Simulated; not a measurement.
# Ge4Os2, a composed functional: a self-consistent calculation at fixed positions

Program: an electronic-structure code (development build), plane waves with its own PAW datasets. The cell is a known structure type with other elements put in, at an estimated volume. It was generated, and needn't be a real material.

## Input

Lengths are in Å, energies in eV and positions fractional. Keys for the starting density, mixing and convergence are left out.

```yaml
crystal:
  lattice:
    - [0.0, 3.861689, 0.0]
    - [3.861689, 0.0, 0.0]
    - [1.930845, 1.930845, -6.504332]
  atoms:
    - { symbol: Ge, position: [0.415, 0.415, 0.17] }
    - { symbol: Ge, position: [0.165, 0.665, 0.67] }
    - { symbol: Ge, position: [0.335, 0.835, 0.33] }
    - { symbol: Ge, position: [0.585, 0.585, 0.83] }
    - { symbol: Os, position: [0.0, 0.0, 0.0] }
    - { symbol: Os, position: [0.75, 0.25, 0.5] }
kpoints:
  mp_grid: { grid: [3, 3, 2], shift: [0, 0, 0] }
magnetization:
  spin_polarized: false
scf:
  occupations: { method: fermi_dirac }
hamiltonian:
  pseudopotentials: { kind: paw }
  xc: { preset: r2scan0, exx: 0.282 }
basis:
  ecutwfc: 500
```

## Result

The hybrid ran on the mesh above. Its free energy and density were then corrected to a 5×5×3 mesh, by adding the change that an r2SCAN run showed between the two meshes.

- Free energy: -39981.2059 eV per cell, -6663.5343 eV per atom (its zero depends on the PAW datasets)
- Valence electrons: 88
- k-points at the start of the run: 8
- Spin: not polarised

Electrons near each atom are the smooth valence density's integral over a sphere (radii in Å: Ge 1.40, Os 1.40). The spheres may overlap, only waves up to 11 Å⁻¹ are summed, and the values aren't ionic charges.

| Atom | Electrons |
|---|---|
| Ge 1 | 13.64 |
| Ge 2 | 13.64 |
| Ge 3 | 13.64 |
| Ge 4 | 13.64 |
| Os 5 | 14.64 |
| Os 6 | 14.64 |

Long-wave Fourier components of the smooth valence density, as its integral over the cell times exp(-iG·r), in electrons:

| h k l | d, Å | Re | Im |
|---|---|---|---|
| 0 1 0 | 3.702 | -7.52 | 7.52 |
| 0 1 1 | 3.702 | -7.52 | -7.52 |
| 1 0 0 | 3.702 | -7.52 | -7.52 |
| 1 0 1 | 3.702 | -7.52 | 7.52 |
| 0 0 2 | 3.252 | -1.80 | 0.00 |
| 0 1 2 | 2.884 | 9.38 | -9.38 |
| 0 1 -1 | 2.884 | 9.41 | 9.41 |
| 1 0 2 | 2.884 | 9.38 | 9.38 |
| 1 0 -1 | 2.884 | 9.41 | -9.41 |
| 1 1 0 | 2.518 | 31.5 | 0.00 |
| 1 -1 1 | 2.518 | 31.5 | 0.00 |
| 1 -1 -1 | 2.518 | 31.5 | 0.00 |
| 1 1 2 | 2.518 | 31.5 | 0.00 |
| 0 1 3 | 2.158 | 19.6 | 19.6 |

This state isn't known to be the ground state.
